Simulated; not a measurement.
# PtRb2Br6, B3LYP: a self-consistent calculation at fixed positions

Program: an electronic-structure code (development build), plane waves with its own PAW datasets. The cell is a known structure type with other elements put in, at an estimated volume. It was generated, and needn't be a real material.

## Input

Lengths are in Å, energies in eV and positions fractional. Keys for the starting density, mixing and convergence are left out.

```yaml
crystal:
  lattice:
    - [0.0, 4.993138, 4.993138]
    - [4.993138, 0.0, 4.993138]
    - [4.993138, 4.993138, 0.0]
  atoms:
    - { symbol: Pt, position: [0.0, 0.0, 0.0] }
    - { symbol: Rb, position: [0.25, 0.25, 0.25] }
    - { symbol: Rb, position: [0.75, 0.75, 0.75] }
    - { symbol: Br, position: [0.75, 0.25, 0.25] }
    - { symbol: Br, position: [0.25, 0.75, 0.25] }
    - { symbol: Br, position: [0.25, 0.75, 0.75] }
    - { symbol: Br, position: [0.75, 0.25, 0.75] }
    - { symbol: Br, position: [0.25, 0.25, 0.75] }
    - { symbol: Br, position: [0.75, 0.75, 0.25] }
kpoints:
  mp_grid: { grid: [2, 2, 2], shift: [0, 0, 0] }
magnetization:
  spin_polarized: false
scf:
  occupations: { method: fermi_dirac, width: 0.0151 }
hamiltonian:
  pseudopotentials: { kind: paw }
  xc: b3lyp
basis:
  ecutwfc: 420
```

## Result

The hybrid ran on the mesh above. Its free energy and density were then corrected to a 3×3×3 mesh, by adding the change that a BLYP run showed between the two meshes.

- Free energy: -35867.7550 eV per cell, -3985.3061 eV per atom (its zero depends on the PAW datasets)
- Valence electrons: 78
- k-points at the start of the run: 3
- Spin: not polarised

Electrons near each atom are the smooth valence density's integral over a sphere (radii in Å: Pt 1.40, Rb 1.40, Br 1.40). The spheres may overlap, only waves up to 11 Å⁻¹ are summed, and the values aren't ionic charges.

| Atom | Electrons |
|---|---|
| Pt 1 | 16.99 |
| Rb 2 | 7.47 |
| Rb 3 | 7.47 |
| Br 4 | 6.13 |
| Br 5 | 6.13 |
| Br 6 | 6.13 |
| Br 7 | 6.13 |
| Br 8 | 6.13 |
| Br 9 | 6.13 |

Long-wave Fourier components of the smooth valence density, as its integral over the cell times exp(-iG·r), in electrons:

| h k l | d, Å | Re | Im |
|---|---|---|---|
| 0 0 1 | 5.766 | 15.4 | 0.00 |
| 0 1 0 | 5.766 | 15.4 | 0.00 |
| 1 0 0 | 5.766 | 15.4 | 0.00 |
| 1 1 1 | 5.766 | 15.4 | 0.00 |
| 0 1 1 | 4.993 | 11.7 | 0.00 |
| 1 0 1 | 4.993 | 11.7 | 0.00 |
| 1 1 0 | 4.993 | 11.7 | 0.00 |
| 0 1 -1 | 3.531 | 14.6 | 0.00 |
| 1 0 -1 | 3.531 | 14.6 | 0.00 |
| 1 1 2 | 3.531 | 14.6 | 0.00 |
| 1 2 1 | 3.531 | 14.6 | 0.00 |
| 1 -1 0 | 3.531 | 14.6 | 0.00 |
| 2 1 1 | 3.531 | 14.6 | 0.00 |
| 0 1 2 | 3.011 | 10.9 | 0.00 |

This state isn't known to be the ground state.
